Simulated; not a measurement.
# Cs2Cr2Te6, PBE0: a self-consistent calculation at fixed positions

Program: an electronic-structure code (development build), plane waves with its own PAW datasets. The cell is a known structure type with other elements put in, at an estimated volume. It was generated, and needn't be a real material.

## Input

Lengths are in Å, energies in eV and positions fractional. Keys for the starting density, mixing and convergence are left out.

```yaml
crystal:
  lattice:
    - [3.792115, 6.568136, 0.0]
    - [-3.792115, 6.568136, 0.0]
    - [0.0, 0.0, 6.505547]
  atoms:
    - { symbol: Cs, position: [0.3333, 0.3334, 0.75] }
    - { symbol: Cs, position: [0.6666, 0.6667, 0.25] }
    - { symbol: Cr, position: [0.0, 0.0, 0.0014] }
    - { symbol: Cr, position: [0.0, 0.0, 0.5014] }
    - { symbol: Te, position: [0.1572, 0.6856, 0.2772] }
    - { symbol: Te, position: [0.3144, 0.8428, 0.7772] }
    - { symbol: Te, position: [0.1572, 0.1572, 0.2772] }
    - { symbol: Te, position: [0.8428, 0.3144, 0.7772] }
    - { symbol: Te, position: [0.6856, 0.1572, 0.2772] }
    - { symbol: Te, position: [0.8428, 0.8428, 0.7772] }
kpoints:
  mp_grid: { grid: [2, 2, 2], shift: [0, 0, 0] }
magnetization:
  spin_polarized: false
scf:
  occupations: { method: fermi_dirac, width: 0.017 }
hamiltonian:
  pseudopotentials: { kind: paw }
  xc: pbe0
basis:
  ecutwfc: 420
```

## Result

The hybrid ran on the mesh above. Its free energy and density were then corrected to a 3×3×3 mesh, by adding the change that a PBE run showed between the two meshes.

- Free energy: -60004.3628 eV per cell, -6000.4363 eV per atom (its zero depends on the PAW datasets)
- Valence electrons: 142
- k-points at the start of the run: 6
- Spin: not polarised

Electrons near each atom are the smooth valence density's integral over a sphere (radii in Å: Cs 1.40, Cr 1.40, Te 1.40). The spheres may overlap, only waves up to 11 Å⁻¹ are summed, and the values aren't ionic charges.

| Atom | Electrons |
|---|---|
| Cs 1 | 6.69 |
| Cs 2 | 6.69 |
| Cr 3 | 13.50 |
| Cr 4 | 13.50 |
| Te 5 | 14.13 |
| Te 6 | 14.13 |
| Te 7 | 14.12 |
| Te 8 | 14.12 |
| Te 9 | 14.12 |
| Te 10 | 14.12 |

Long-wave Fourier components of the smooth valence density, as its integral over the cell times exp(-iG·r), in electrons:

| h k l | d, Å | Re | Im |
|---|---|---|---|
| 1 1 0 | 6.568 | 38.4 | 0.00 |
| 0 1 0 | 6.568 | 38.4 | 0.01 |
| 1 0 0 | 6.568 | 38.4 | -0.01 |
| 1 1 1 | 4.622 | 9.05 | -3.18 |
| 1 1 -1 | 4.622 | -9.05 | -3.18 |
| 0 1 1 | 4.622 | -9.05 | 3.15 |
| 0 1 -1 | 4.622 | 9.07 | 3.19 |
| 1 0 1 | 4.622 | -9.07 | 3.19 |
| 1 0 -1 | 4.622 | 9.05 | 3.15 |
| 1 2 0 | 3.792 | 8.17 | 0.01 |
| 2 1 0 | 3.792 | 8.17 | -0.01 |
| 1 -1 0 | 3.792 | 8.18 | -0.01 |
| 2 2 0 | 3.284 | -13.6 | 0.00 |
| 0 2 0 | 3.284 | -13.6 | -0.05 |

This state isn't known to be the ground state.
